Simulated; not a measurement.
# H5Er2O6, a composed functional: a self-consistent calculation at fixed positions

Program: an electronic-structure code (development build), plane waves with its own PAW datasets. The cell is a crystal's, with a point defect. It was generated, and needn't be a real material.

## Input

Lengths are in Å, energies in eV and positions fractional. Keys for the starting density, mixing and convergence are left out.

```yaml
crystal:
  lattice:
    - [6.288267, -0.027053, -0.027276]
    - [-3.167562, 5.478181, -0.021553]
    - [-0.01541, -0.022957, 3.558158]
  atoms:
    - { symbol: H, position: [0.232262, 0.140534, 0.25345] }
    - { symbol: H, position: [0.100121, 0.236069, 0.748881] }
    - { symbol: H, position: [0.865549, 0.091707, 0.243293] }
    - { symbol: H, position: [0.769638, 0.860491, 0.74799] }
    - { symbol: H, position: [0.900245, 0.765413, 0.24991] }
    - { symbol: Er, position: [0.330989, 0.66138, 0.248614] }
    - { symbol: Er, position: [0.657934, 0.330685, 0.762394] }
    - { symbol: O, position: [0.39928, 0.305193, 0.249432] }
    - { symbol: O, position: [0.080696, 0.397541, 0.754279] }
    - { symbol: O, position: [0.681968, 0.077746, 0.240582] }
    - { symbol: O, position: [0.611528, 0.692283, 0.748202] }
    - { symbol: O, position: [0.916324, 0.613552, 0.246719] }
    - { symbol: O, position: [0.314786, 0.914908, 0.754927] }
kpoints:
  mp_grid: { grid: [4, 4, 5], shift: [0.5, 0.0, 0.0] }
magnetization:
  spin_polarized: false
scf:
  occupations: { method: fermi_dirac }
  lower_state_search: "off"
hamiltonian:
  pseudopotentials: { kind: paw }
  xc: { exchange: b88, correlation: pbe }
basis:
  ecutwfc: 420
```

## Result

- Free energy: -27733.5799 eV per cell, -2133.3523 eV per atom (its zero depends on the PAW datasets)
- Energy extrapolated to zero smearing: -27732.9762 eV per cell
- Valence electrons: 85
- k-points at the start of the run: 40
- Spin: not polarised

Electrons near each atom are the smooth valence density's integral over a sphere (radii in Å: H 0.66, Er 1.40, O 0.95). The spheres may overlap, only waves up to 11 Å⁻¹ are summed, and the values aren't ionic charges.

| Atom | Electrons |
|---|---|
| H 1 | 0.89 |
| H 2 | 0.81 |
| H 3 | 0.77 |
| H 4 | 0.92 |
| H 5 | 0.94 |
| Er 6 | 19.85 |
| Er 7 | 19.87 |
| O 8 | 5.77 |
| O 9 | 5.72 |
| O 10 | 5.68 |
| O 11 | 5.77 |
| O 12 | 5.76 |
| O 13 | 5.45 |

Long-wave Fourier components of the smooth valence density, as its integral over the cell times exp(-iG·r), in electrons:

| h k l | d, Å | Re | Im |
|---|---|---|---|
| 1 -1 0 | 5.471 | -19.0 | 0.08 |
| 0 1 0 | 5.464 | -20.2 | -0.35 |
| 1 0 0 | 5.430 | -21.1 | 0.24 |
| 0 0 1 | 3.558 | 2.02 | -0.60 |
| 1 -2 0 | 3.164 | 19.6 | 0.03 |
| 2 -1 0 | 3.144 | 19.8 | 2.42 |
| 1 1 0 | 3.140 | 17.6 | 2.28 |
| 0 1 -1 | 2.999 | -18.0 | -0.88 |
| 1 0 -1 | 2.995 | 17.0 | 1.76 |
| 1 -1 -1 | 2.984 | -17.8 | -0.76 |
| 1 -1 1 | 2.981 | 15.8 | -0.82 |
| 0 1 1 | 2.964 | 17.1 | -1.13 |
| 1 0 1 | 2.957 | -18.1 | 0.06 |
| 2 -2 0 | 2.735 | -15.2 | -1.20 |

This state isn't known to be the ground state.
